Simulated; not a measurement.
# NaBiW2Cl6, PBEsol with spin-orbit coupling: a self-consistent calculation at fixed positions

Program: an electronic-structure code (development build), plane waves with its own PAW datasets. The cell is a known structure type with other elements put in, at an estimated volume. It was generated, and needn't be a real material.

## Input

Lengths are in Å, energies in eV and positions fractional. Keys for the starting density, mixing and convergence are left out.

```yaml
crystal:
  lattice:
    - [0.0, 5.10872, 5.10872]
    - [5.10872, 0.0, 5.10872]
    - [5.10872, 5.10872, 0.0]
  atoms:
    - { symbol: Na, position: [0.0, 0.0, 0.0] }
    - { symbol: Bi, position: [0.5, 0.5, 0.5] }
    - { symbol: W, position: [0.25, 0.25, 0.25] }
    - { symbol: W, position: [0.75, 0.75, 0.75] }
    - { symbol: Cl, position: [0.7477, 0.2523, 0.2523] }
    - { symbol: Cl, position: [0.2523, 0.7477, 0.2523] }
    - { symbol: Cl, position: [0.2523, 0.7477, 0.7477] }
    - { symbol: Cl, position: [0.7477, 0.2523, 0.7477] }
    - { symbol: Cl, position: [0.2523, 0.2523, 0.7477] }
    - { symbol: Cl, position: [0.7477, 0.7477, 0.2523] }
kpoints:
  mp_grid: { grid: [3, 3, 3], shift: [0.0, 0.0, 0.0] }
magnetization:
  noncollinear: true
  spin_orbit: true
scf:
  occupations: { method: fermi_dirac }
hamiltonian:
  pseudopotentials: { kind: paw_fr }
  xc: pbesol
basis:
  ecutwfc: 420
```

## Result

- Free energy: -40674.3039 eV per cell, -4067.4304 eV per atom (its zero depends on the PAW datasets)
- Energy extrapolated to zero smearing: -40674.0978 eV per cell
- Valence electrons: 94
- k-points at the start of the run: 4
- Spin: spinor wavefunctions, with every site's spin moment under 0.01 μB

Electrons near each atom are the smooth valence density's integral over a sphere (radii in Å: Na 1.40, Bi 1.40, W 1.40, Cl 1.28). The spheres may overlap, only waves up to 11 Å⁻¹ are summed, and the values aren't ionic charges.

| Atom | Electrons |
|---|---|
| Na 1 | 8.50 |
| Bi 2 | 12.91 |
| W 3 | 11.69 |
| W 4 | 11.69 |
| Cl 5 | 6.19 |
| Cl 6 | 6.19 |
| Cl 7 | 6.19 |
| Cl 8 | 6.19 |
| Cl 9 | 6.19 |
| Cl 10 | 6.19 |

Long-wave Fourier components of the smooth valence density, as its integral over the cell times exp(-iG·r), in electrons:

| h k l | d, Å | Re | Im |
|---|---|---|---|
| 0 0 1 | 5.899 | -4.65 | 0.00 |
| 0 1 0 | 5.899 | -4.65 | 0.00 |
| 1 0 0 | 5.899 | -4.65 | 0.00 |
| 1 1 1 | 5.899 | -4.65 | 0.00 |
| 0 1 1 | 5.109 | 8.90 | 0.00 |
| 1 0 1 | 5.109 | 8.90 | 0.00 |
| 1 1 0 | 5.109 | 8.90 | 0.00 |
| 0 1 -1 | 3.612 | 24.9 | 0.00 |
| 1 0 -1 | 3.612 | 24.9 | 0.00 |
| 1 1 2 | 3.612 | 24.9 | 0.00 |
| 1 2 1 | 3.612 | 24.9 | 0.00 |
| 1 -1 0 | 3.612 | 24.9 | 0.00 |
| 2 1 1 | 3.612 | 24.9 | 0.00 |
| 0 1 2 | 3.081 | -1.24 | 0.00 |

A later search on this cell and these settings reached a state 328 meV per atom lower, so the state above isn't the ground state.
